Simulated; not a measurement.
# HGeSrSc, PBE: a self-consistent calculation at fixed positions

Program: an electronic-structure code (development build), plane waves with its own PAW datasets. The cell is a known structure type with other elements put in, at an estimated volume. It was generated, and needn't be a real material.

## Input

Lengths are in Å, energies in eV and positions fractional. Keys for the starting density, mixing and convergence are left out.

```yaml
crystal:
  lattice:
    - [2.164678, 3.749332, 0.0]
    - [-2.164678, 3.749332, 0.0]
    - [0.0, 0.0, 5.114207]
  atoms:
    - { symbol: H, position: [0.6667, 0.6666, 0.9067] }
    - { symbol: Ge, position: [0.3333, 0.3334, 0.4352] }
    - { symbol: Sr, position: [0.0, 0.0, 0.0] }
    - { symbol: Sc, position: [0.6667, 0.6666, 0.5567] }
kpoints:
  mp_grid: { grid: [5, 5, 4], shift: [0.0, 0.0, 0.5] }
magnetization:
  spin_polarized: false
scf:
  occupations: { method: fermi_dirac, width: 0.1074 }
  lower_state_search: "off"
hamiltonian:
  pseudopotentials: { kind: paw }
  xc: pbe
basis:
  ecutwfc: 420
```

## Result

- Free energy: -9992.7010 eV per cell, -2498.1752 eV per atom (its zero depends on the PAW datasets)
- Energy extrapolated to zero smearing: -9992.6978 eV per cell
- Valence electrons: 36
- k-points at the start of the run: 30
- Spin: not polarised

Electrons near each atom are the smooth valence density's integral over a sphere (radii in Å: H 0.66, Ge 1.40, Sr 1.40, Sc 1.40). The spheres may overlap, only waves up to 11 Å⁻¹ are summed, and the values aren't ionic charges.

| Atom | Electrons |
|---|---|
| H 1 | 0.71 |
| Ge 2 | 13.16 |
| Sr 3 | 8.04 |
| Sc 4 | 9.79 |

Long-wave Fourier components of the smooth valence density, as its integral over the cell times exp(-iG·r), in electrons:

| h k l | d, Å | Re | Im |
|---|---|---|---|
| 0 0 1 | 5.114 | -11.5 | -1.31 |
| 0 1 0 | 3.749 | -3.82 | -2.33 |
| 1 1 0 | 3.749 | -3.80 | 2.33 |
| 1 0 0 | 3.749 | -3.80 | -2.33 |
| 0 1 1 | 3.024 | 6.15 | 3.75 |
| 0 1 -1 | 3.024 | 17.4 | 2.63 |
| 1 1 1 | 3.024 | 17.4 | -2.63 |
| 1 1 -1 | 3.024 | 6.14 | -3.75 |
| 1 0 1 | 3.024 | 6.14 | 3.75 |
| 1 0 -1 | 3.024 | 17.4 | 2.63 |
| 0 0 2 | 2.557 | 14.3 | 3.50 |
| 1 2 0 | 2.165 | 15.6 | 0.00 |
| 1 -1 0 | 2.165 | 15.6 | 0.00 |
| 2 1 0 | 2.165 | 15.6 | 0.00 |

This state isn't known to be the ground state.
